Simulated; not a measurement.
# Cu2F6, r2SCAN +U: a self-consistent calculation at fixed positions

Program: an electronic-structure code (development build), plane waves with its own PAW datasets. The cell is a known structure type with other elements put in, at an estimated volume. It was generated, and needn't be a real material.

## Input

Lengths are in Å, energies in eV and positions fractional. Keys for the starting density, mixing and convergence are left out.

```yaml
crystal:
  lattice:
    - [0.0, 3.74429304, 3.74429304]
    - [3.74429304, 0.0, 3.74429304]
    - [3.74429304, 3.74429304, 0.0]
  atoms:
    - { symbol: Cu, position: [0.0, 0.0, 0.0], spin: 2.0 }
    - { symbol: Cu, position: [0.5, 0.5, 0.5], spin: -2.0 }
    - { symbol: F, position: [0.75, 0.25, 0.25] }
    - { symbol: F, position: [0.25, 0.75, 0.75] }
    - { symbol: F, position: [0.25, 0.75, 0.25] }
    - { symbol: F, position: [0.75, 0.25, 0.75] }
    - { symbol: F, position: [0.25, 0.25, 0.75] }
    - { symbol: F, position: [0.75, 0.75, 0.25] }
kpoints:
  mp_grid: { grid: [4, 4, 4], shift: [0.0, 0.0, 0.0] }
magnetization:
  spin_polarized: true
scf:
  occupations: { method: fermi_dirac }
hamiltonian:
  pseudopotentials: { kind: paw }
  xc: r2scan
  hubbard:
    projectors: all-electron-ortho-atomic
    sites: [{ species: Cu, l: d, u_eff: 5.17 }]
basis:
  ecutwfc: 500
```

## Result

- Free energy: -18113.3754 eV per cell, -2264.1719 eV per atom (its zero depends on the PAW datasets)
- Energy extrapolated to zero smearing: -18113.3751 eV per cell
- Valence electrons: 80
- k-points at the start of the run: 8
- Spin: collinear
- Total spin moment of the cell: about 0.0 μB

Electrons near each atom are the smooth valence density's integral over a sphere (radii in Å: Cu 1.40, F 0.96). The spheres may overlap, only waves up to 11 Å⁻¹ are summed, and the values aren't ionic charges. The spin moments are the program's own, from other spheres that don't overlap.

| Atom | Electrons | Spin moment, μB |
|---|---|---|
| Cu 1 | 19.57 | 1.22 |
| Cu 2 | 19.57 | -1.22 |
| F 3 | 6.74 | 0.00 |
| F 4 | 6.74 | 0.00 |
| F 5 | 6.74 | 0.00 |
| F 6 | 6.74 | 0.00 |
| F 7 | 6.74 | 0.00 |
| F 8 | 6.74 | 0.00 |

Long-wave Fourier components of the smooth valence density, as its integral over the cell times exp(-iG·r), in electrons:

| h k l | d, Å | Re | Im |
|---|---|---|---|
| 0 1 1 | 3.744 | 42.6 | 0.00 |
| 1 0 1 | 3.744 | 42.6 | 0.00 |
| 1 1 0 | 3.744 | 42.6 | 0.00 |
| 1 1 2 | 2.648 | 16.5 | 0.00 |
| 1 2 1 | 2.648 | 16.5 | 0.00 |
| 1 -1 0 | 2.648 | 16.5 | 0.00 |
| 2 1 1 | 2.648 | 16.5 | 0.00 |
| 0 1 -1 | 2.648 | 16.5 | 0.00 |
| 1 0 -1 | 2.648 | 16.5 | 0.00 |
| 0 2 0 | 2.162 | -2.11 | 0.00 |
| 2 0 0 | 2.162 | -2.11 | 0.00 |
| 2 2 2 | 2.162 | -2.11 | 0.00 |
| 0 0 2 | 2.162 | -2.11 | 0.00 |
| 0 2 2 | 1.872 | 43.5 | 0.00 |

This state isn't known to be the ground state.
